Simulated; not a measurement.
# Ag2Mg2Ba, PBE with spin-orbit coupling: a self-consistent calculation at fixed positions

Program: an electronic-structure code (development build), plane waves with its own PAW datasets. The cell is a known structure type with other elements put in, then strained and with its atoms displaced. It was generated, and needn't be a real material.

## Input

Lengths are in Å, energies in eV and positions fractional. Keys for the starting density, mixing and convergence are left out.

```yaml
crystal:
  lattice:
    - [2.237391, 3.831559, -0.029725]
    - [-2.189407, 3.803855, -0.045378]
    - [0.026476, -0.073338, 7.465346]
  atoms:
    - { symbol: Ag, position: [0.324068, 0.349722, 0.244172] }
    - { symbol: Ag, position: [0.742949, 0.634221, 0.710154] }
    - { symbol: Mg, position: [0.30829, 0.373012, 0.633911] }
    - { symbol: Mg, position: [0.642393, 0.646187, 0.356222] }
    - { symbol: Ba, position: [0.007301, 0.992612, 0.98799] }
kpoints:
  mp_grid: { grid: [5, 5, 3], shift: [0.5, 0.0, 0.0] }
magnetization:
  noncollinear: true
  spin_orbit: true
scf:
  occupations: { method: fermi_dirac }
hamiltonian:
  pseudopotentials: { kind: paw_fr }
  xc: pbe
basis:
  ecutwfc: 420
```

## Result

- Free energy: -24987.1799 eV per cell, -4997.4360 eV per atom (its zero depends on the PAW datasets)
- Energy extrapolated to zero smearing: -24987.1482 eV per cell
- Valence electrons: 68
- k-points at the start of the run: 38
- Spin: spinor wavefunctions, with every site's spin moment under 0.01 μB

Electrons near each atom are the smooth valence density's integral over a sphere (radii in Å: Ag 1.40, Mg 1.40, Ba 1.40). The spheres may overlap, only waves up to 11 Å⁻¹ are summed, and the values aren't ionic charges.

| Atom | Electrons |
|---|---|
| Ag 1 | 18.19 |
| Ag 2 | 18.26 |
| Mg 3 | 9.20 |
| Mg 4 | 9.06 |
| Ba 5 | 7.43 |

Long-wave Fourier components of the smooth valence density, as its integral over the cell times exp(-iG·r), in electrons:

| h k l | d, Å | Re | Im |
|---|---|---|---|
| 0 0 1 | 7.464 | -7.51 | -0.29 |
| 1 0 0 | 3.850 | -9.90 | 0.12 |
| 1 1 0 | 3.817 | -17.4 | 2.31 |
| 0 1 0 | 3.808 | -23.6 | -0.09 |
| 0 0 2 | 3.732 | -25.1 | -7.47 |
| 1 0 -1 | 3.427 | 24.6 | -10.7 |
| 1 1 -1 | 3.426 | -1.12 | 6.66 |
| 1 0 1 | 3.417 | -7.00 | 4.62 |
| 0 1 -1 | 3.415 | 24.8 | -2.05 |
| 1 1 1 | 3.372 | 20.0 | -1.07 |
| 0 1 1 | 3.370 | 0.02 | -3.67 |
| 1 1 -2 | 2.695 | 6.73 | -8.36 |
| 0 1 -2 | 2.687 | 24.2 | -4.12 |
| 1 0 -2 | 2.685 | 16.1 | 0.20 |

This state isn't known to be the ground state.
